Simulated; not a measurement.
# Cl6Cu4Cs2, PBE +U: a self-consistent calculation at fixed positions

Program: an electronic-structure code (development build), plane waves with its own PAW datasets. The cell matches entry 2310349 of the Crystallography Open Database, at 1.006 times its volume per atom.

## Input

Lengths are in Å, energies in eV and positions fractional. Keys for the starting density, mixing and convergence are left out.

```yaml
crystal:
  lattice:
    - [4.75476636, 5.95222595, 0.0]
    - [4.75476636, -5.95222595, 0.0]
    - [0.0, 0.0, -5.62154673]
  atoms:
    - { symbol: Cl, position: [0.616, 0.82, 0.75] }
    - { symbol: Cl, position: [0.384, 0.18, 0.25] }
    - { symbol: Cl, position: [0.82, 0.616, 0.25] }
    - { symbol: Cl, position: [0.18, 0.384, 0.75] }
    - { symbol: Cu, position: [0.836, 0.836, 0.0] }
    - { symbol: Cu, position: [0.164, 0.164, 0.5] }
    - { symbol: Cu, position: [0.164, 0.164, 0.0] }
    - { symbol: Cu, position: [0.836, 0.836, 0.5] }
    - { symbol: Cs, position: [0.683, 0.317, 0.75] }
    - { symbol: Cs, position: [0.317, 0.683, 0.25] }
    - { symbol: Cl, position: [0.12, 0.88, 0.75] }
    - { symbol: Cl, position: [0.88, 0.12, 0.25] }
kpoints:
  mp_grid: { grid: [3, 3, 3], shift: [0.0, 0.0, 0.0] }
magnetization:
  spin_polarized: true
scf:
  occupations: { method: gaussian, width: 0.0204 }
hamiltonian:
  pseudopotentials: { kind: paw }
  xc: pbe
  hubbard: { projectors: atomic, sites: [{ species: Cu, l: d, u_eff: 4.42 }] }
basis:
  ecutwfc: 420
```

## Result

- Free energy: -44329.3977 eV per cell, -3694.1165 eV per atom (its zero depends on the PAW datasets)
- Energy extrapolated to zero smearing: -44329.3977 eV per cell
- Valence electrons: 136
- k-points at the start of the run: 8
- Spin: collinear, with every site's spin moment under 0.01 μB

Electrons near each atom are the smooth valence density's integral over a sphere (radii in Å: Cl 1.28, Cu 1.40, Cs 1.40). The spheres may overlap, only waves up to 11 Å⁻¹ are summed, and the values aren't ionic charges.

| Atom | Electrons |
|---|---|
| Cl 1 | 6.36 |
| Cl 2 | 6.36 |
| Cl 3 | 6.36 |
| Cl 4 | 6.36 |
| Cu 5 | 18.74 |
| Cu 6 | 18.74 |
| Cu 7 | 18.74 |
| Cu 8 | 18.74 |
| Cs 9 | 6.67 |
| Cs 10 | 6.67 |
| Cl 11 | 6.24 |
| Cl 12 | 6.24 |

Long-wave Fourier components of the smooth valence density, as its integral over the cell times exp(-iG·r), in electrons:

| h k l | d, Å | Re | Im |
|---|---|---|---|
| 0 1 0 | 7.430 | 36.3 | 0.00 |
| 1 0 0 | 7.430 | 36.3 | 0.00 |
| 1 -1 0 | 5.952 | 69.1 | 0.00 |
| 1 1 0 | 4.755 | -29.9 | 0.00 |
| 0 1 1 | 4.483 | -0.04 | 0.00 |
| 0 1 -1 | 4.483 | 0.04 | 0.00 |
| 1 0 1 | 4.483 | 0.04 | 0.00 |
| 1 0 -1 | 4.483 | -0.04 | 0.00 |
| 1 -1 1 | 4.087 | -1.90 | 0.00 |
| 1 -1 -1 | 4.087 | 1.90 | 0.00 |
| 0 2 0 | 3.715 | -39.7 | 0.00 |
| 2 0 0 | 3.715 | -39.7 | 0.00 |
| 1 -2 0 | 3.662 | 35.8 | 0.00 |
| 2 -1 0 | 3.662 | 35.8 | 0.00 |

This state isn't known to be the ground state.
